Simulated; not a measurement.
# BF3, BLYP: a self-consistent calculation at fixed positions

Program: an electronic-structure code (development build), plane waves with its own PAW datasets. The system is an isolated atom, molecule or cluster in a periodic box.

## Input

Lengths are in Å, energies in eV and positions fractional. Keys for the starting density, mixing and convergence are left out.

```yaml
crystal:
  lattice:
    - [9.789612, 0.0, 0.0]
    - [0.0, 9.789612, 0.0]
    - [0.0, 0.0, 9.789612]
  atoms:
    - { symbol: B, position: [0.5, 0.5, 0.5] }
    - { symbol: F, position: [0.628811212, 0.5, 0.552917811] }
    - { symbol: F, position: [0.435594394, 0.611553782, 0.552917811] }
    - { symbol: F, position: [0.435594394, 0.388446218, 0.552917811] }
kpoints:
  mp_grid: { grid: [1, 1, 1], shift: [0.0, 0.0, 0.0] }
magnetization:
  spin_polarized: false
scf:
  occupations: { method: fermi_dirac }
  lower_state_search: "off"
hamiltonian:
  pseudopotentials: { kind: paw }
  xc: blyp
basis:
  ecutwfc: 420
```

## Result

- Free energy: -2589.8447 eV per cell, -647.4612 eV per atom (its zero depends on the PAW datasets)
- Energy extrapolated to zero smearing: -2589.8447 eV per cell
- Valence electrons: 24
- k-points at the start of the run: 1
- Spin: not polarised

Electrons near each atom are the smooth valence density's integral over a sphere (radii in Å: B 1.15, F 0.96). The spheres may overlap, only waves up to 11 Å⁻¹ are summed, and the values aren't ionic charges.

| Atom | Electrons |
|---|---|
| B 1 | 5.48 |
| F 2 | 6.80 |
| F 3 | 6.80 |
| F 4 | 6.80 |

Long-wave Fourier components of the smooth valence density, as its integral over the cell times exp(-iG·r), in electrons:

| h k l | d, Å | Re | Im |
|---|---|---|---|
| 0 0 1 | 9.790 | -22.1 | 6.94 |
| 0 1 0 | 9.790 | -19.9 | 0.00 |
| 1 0 0 | 9.790 | -19.9 | -0.45 |
| 0 1 1 | 6.922 | 18.3 | -5.70 |
| 0 1 -1 | 6.922 | 18.3 | 5.70 |
| 1 0 1 | 6.922 | 18.5 | -5.29 |
| 1 0 -1 | 6.922 | 18.2 | 6.12 |
| 1 1 0 | 6.922 | 16.2 | -0.83 |
| 1 -1 0 | 6.922 | 16.2 | -0.83 |
| 1 1 1 | 5.652 | -14.7 | 5.38 |
| 1 1 -1 | 5.652 | -15.2 | -3.84 |
| 1 -1 1 | 5.652 | -14.7 | 5.38 |
| 1 -1 -1 | 5.652 | -15.2 | -3.84 |
| 0 0 2 | 4.895 | 17.1 | -12.1 |

This state isn't known to be the ground state.
